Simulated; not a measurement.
# W2Li2O8Ru, PBE: a self-consistent calculation at fixed positions

Program: an electronic-structure code (development build), plane waves with its own PAW datasets. The cell is a known structure type with other elements put in, at an estimated volume. It was generated, and needn't be a real material.

## Input

Lengths are in Å, energies in eV and positions fractional. Keys for the starting density, mixing and convergence are left out.

```yaml
crystal:
  lattice:
    - [4.916855, 0.0, 0.0]
    - [-2.412145, 5.068549, 0.0]
    - [0.151143, 2.190471, 5.424503]
  atoms:
    - { symbol: W, position: [0.2643, 0.5337, 0.6649] }
    - { symbol: W, position: [0.7357, 0.4663, 0.3351] }
    - { symbol: Li, position: [0.027, 0.072, 0.254] }
    - { symbol: Li, position: [0.973, 0.928, 0.746] }
    - { symbol: O, position: [0.9678, 0.2421, 0.9231] }
    - { symbol: O, position: [0.0322, 0.7579, 0.0769] }
    - { symbol: O, position: [0.5136, 0.7499, 0.81] }
    - { symbol: O, position: [0.4864, 0.2501, 0.19] }
    - { symbol: O, position: [0.5482, 0.7218, 0.3299] }
    - { symbol: O, position: [0.4518, 0.2782, 0.6701] }
    - { symbol: O, position: [0.0437, 0.7276, 0.543] }
    - { symbol: O, position: [0.9563, 0.2724, 0.457] }
    - { symbol: Ru, position: [0.5, 0.0, 0.0] }
kpoints:
  mp_grid: { grid: [4, 4, 4], shift: [0.5, 0.0, 0.0] }
magnetization:
  spin_polarized: false
scf:
  occupations: { method: cold, width: 0.106 }
  lower_state_search: "off"
hamiltonian:
  pseudopotentials: { kind: paw }
  xc: pbe
total_charge: -1
basis:
  ecutwfc: 420
```

## Result

- Free energy: -31589.8015 eV per cell, -2429.9847 eV per atom (its zero depends on the PAW datasets)
- Energy extrapolated to zero smearing: -31589.7996 eV per cell
- Valence electrons: 99
- k-points at the start of the run: 32
- Spin: not polarised

Electrons near each atom are the smooth valence density's integral over a sphere (radii in Å: W 1.40, Li 1.40, O 0.95, Ru 1.40). The spheres may overlap, only waves up to 11 Å⁻¹ are summed, and the values aren't ionic charges.

| Atom | Electrons |
|---|---|
| W 1 | 13.80 |
| W 2 | 13.80 |
| Li 3 | 3.56 |
| Li 4 | 3.56 |
| O 5 | 5.84 |
| O 6 | 5.84 |
| O 7 | 5.84 |
| O 8 | 5.84 |
| O 9 | 5.81 |
| O 10 | 5.81 |
| O 11 | 5.82 |
| O 12 | 5.82 |
| Ru 13 | 15.45 |

Long-wave Fourier components of the smooth valence density, as its integral over the cell times exp(-iG·r), in electrons:

| h k l | d, Å | Re | Im |
|---|---|---|---|
| 0 1 0 | 4.700 | -5.98 | 0.00 |
| 0 1 1 | 4.477 | 20.9 | 0.00 |
| 1 -1 0 | 4.357 | -10.5 | 0.00 |
| 1 0 0 | 4.355 | -9.68 | 0.00 |
| 1 0 1 | 3.774 | 5.69 | 0.00 |
| 1 -1 -1 | 3.681 | 7.68 | 0.00 |
| 1 -1 1 | 3.170 | -23.9 | 0.00 |
| 1 0 -1 | 3.113 | -22.6 | 0.00 |
| 0 1 -1 | 3.034 | 22.3 | 0.00 |
| 0 1 2 | 2.858 | 13.5 | 0.00 |
| 1 1 1 | 2.758 | -20.8 | 0.00 |
| 1 -2 -1 | 2.723 | -19.9 | 0.00 |
| 0 0 2 | 2.712 | 0.40 | 0.00 |
| 1 -2 0 | 2.643 | -2.40 | 0.00 |

This state isn't known to be the ground state.
